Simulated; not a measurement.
# Ga2Dy, a composed functional: a self-consistent calculation at fixed positions

Program: an electronic-structure code (development build), plane waves with its own PAW datasets. The cell is a known structure type with other elements put in, at an estimated volume. It was generated, and needn't be a real material.

## Input

Lengths are in Å, energies in eV and positions fractional. Keys for the starting density, mixing and convergence are left out.

```yaml
crystal:
  lattice:
    - [4.219336, 0.0, 0.0]
    - [-2.109668, 3.654056, 0.0]
    - [0.0, 0.0, 4.052783]
  atoms:
    - { symbol: Ga, position: [0.3333, 0.6667, 0.5] }
    - { symbol: Ga, position: [0.6666, 0.3333, 0.5] }
    - { symbol: Dy, position: [0.0, 0.0, 0.0] }
kpoints:
  mp_grid: { grid: [5, 5, 5], shift: [0.0, 0.0, 0.5] }
magnetization:
  spin_polarized: false
scf:
  occupations: { method: fermi_dirac, width: 0.0304 }
  lower_state_search: standard
hamiltonian:
  pseudopotentials: { kind: paw }
  xc: { exchange: r2scan, correlation: pbe }
basis:
  ecutwfc: 500
```

## Result

- Free energy: -18193.1346 eV per cell, -6064.3782 eV per atom (its zero depends on the PAW datasets)
- Energy extrapolated to zero smearing: -18193.1032 eV per cell
- Valence electrons: 46
- k-points at the start of the run: 63 (the crystal's symmetry wasn't imposed)
- Spin: not polarised

Electrons near each atom are the smooth valence density's integral over a sphere (radii in Å: Ga 1.40, Dy 1.40). The spheres may overlap, only waves up to 11 Å⁻¹ are summed, and the values aren't ionic charges.

| Atom | Electrons |
|---|---|
| Ga 1 | 12.32 |
| Ga 2 | 12.32 |
| Dy 3 | 17.83 |

Long-wave Fourier components of the smooth valence density, as its integral over the cell times exp(-iG·r), in electrons:

| h k l | d, Å | Re | Im |
|---|---|---|---|
| 0 0 1 | 4.053 | -5.90 | 0.00 |
| 0 1 0 | 3.654 | 4.12 | 0.00 |
| 1 0 0 | 3.654 | 4.11 | 0.00 |
| 1 -1 0 | 3.654 | 4.11 | 0.00 |
| 0 1 1 | 2.714 | 20.2 | 0.00 |
| 0 1 -1 | 2.714 | 20.2 | 0.00 |
| 1 0 1 | 2.714 | 20.2 | 0.00 |
| 1 0 -1 | 2.714 | 20.2 | 0.00 |
| 1 -1 1 | 2.714 | 20.2 | 0.00 |
| 1 -1 -1 | 2.714 | 20.2 | 0.00 |
| 1 1 0 | 2.110 | 23.5 | 0.00 |
| 1 -2 0 | 2.110 | 23.5 | 0.00 |
| 2 -1 0 | 2.110 | 23.5 | 0.01 |
| 0 0 2 | 2.026 | 22.7 | 0.00 |

This state isn't known to be the ground state.
